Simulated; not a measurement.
# Y2Ge2K2S8, PBE: a self-consistent calculation at fixed positions

Program: an electronic-structure code (development build), plane waves with its own PAW datasets. The cell matches entry 1563693 of the Crystallography Open Database, at 0.975 times its volume per atom.

## Input

Lengths are in Å, energies in eV and positions fractional. Keys for the starting density, mixing and convergence are left out.

```yaml
crystal:
  lattice:
    - [6.373469, 0.0, 0.0]
    - [0.0, 6.584662, 0.0]
    - [-2.648599, 0.0, 8.117785]
  atoms:
    - { symbol: "Y", position: [0.23042, 0.48217, 0.55148] }
    - { symbol: "Y", position: [0.76958, 0.98217, 0.44852] }
    - { symbol: Ge, position: [0.77893, 0.51702, 0.67611] }
    - { symbol: Ge, position: [0.22107, 0.01702, 0.32389] }
    - { symbol: K, position: [0.26569, 0.5009, 0.06317] }
    - { symbol: K, position: [0.73431, 0.0009, 0.93683] }
    - { symbol: S, position: [0.5771, 0.5186, 0.83662] }
    - { symbol: S, position: [0.4229, 0.0186, 0.16338] }
    - { symbol: S, position: [0.0282, 0.75584, 0.7201] }
    - { symbol: S, position: [0.9718, 0.25584, 0.2799] }
    - { symbol: S, position: [0.9861, 0.24658, 0.70269] }
    - { symbol: S, position: [0.0139, 0.74658, 0.29731] }
    - { symbol: S, position: [0.56673, 0.5804, 0.42636] }
    - { symbol: S, position: [0.43327, 0.0804, 0.57364] }
kpoints:
  mp_grid: { grid: [3, 3, 3], shift: [0.5, 0.5, 0.0] }
magnetization:
  spin_polarized: false
scf:
  occupations: { method: fermi_dirac }
  lower_state_search: "off"
hamiltonian:
  pseudopotentials: { kind: paw }
  xc: pbe
basis:
  ecutwfc: 420
```

## Result

- Free energy: -26596.8369 eV per cell, -1899.7741 eV per atom (its zero depends on the PAW datasets)
- Energy extrapolated to zero smearing: -26596.8369 eV per cell
- Valence electrons: 116
- k-points at the start of the run: 10
- Spin: not polarised

Electrons near each atom are the smooth valence density's integral over a sphere (radii in Å: Y 1.40, Ge 1.40, K 1.40, S 1.32). The spheres may overlap, only waves up to 11 Å⁻¹ are summed, and the values aren't ionic charges.

| Atom | Electrons |
|---|---|
| Y 1 | 8.82 |
| Y 2 | 8.82 |
| Ge 3 | 13.63 |
| Ge 4 | 13.63 |
| K 5 | 7.83 |
| K 6 | 7.83 |
| S 7 | 5.44 |
| S 8 | 5.44 |
| S 9 | 5.44 |
| S 10 | 5.44 |
| S 11 | 5.46 |
| S 12 | 5.46 |
| S 13 | 5.45 |
| S 14 | 5.45 |

Long-wave Fourier components of the smooth valence density, as its integral over the cell times exp(-iG·r), in electrons:

| h k l | d, Å | Re | Im |
|---|---|---|---|
| 0 0 1 | 8.118 | -24.3 | 0.00 |
| 1 0 0 | 6.059 | 6.89 | 0.00 |
| 1 0 -1 | 5.793 | 16.7 | 0.00 |
| 0 1 1 | 5.114 | -0.86 | -24.6 |
| 0 1 -1 | 5.114 | 0.86 | 24.6 |
| 1 1 0 | 4.459 | -3.88 | -1.56 |
| 1 -1 0 | 4.459 | 3.88 | -1.56 |
| 1 1 -1 | 4.349 | 4.74 | 9.79 |
| 1 -1 -1 | 4.349 | -4.74 | 9.79 |
| 1 0 1 | 4.263 | -26.8 | 0.00 |
| 0 0 2 | 4.059 | -6.10 | 0.00 |
| 1 0 -2 | 3.993 | -10.8 | 0.00 |
| 1 1 1 | 3.579 | 1.89 | 7.41 |
| 1 -1 1 | 3.579 | -1.89 | 7.41 |

This state isn't known to be the ground state.
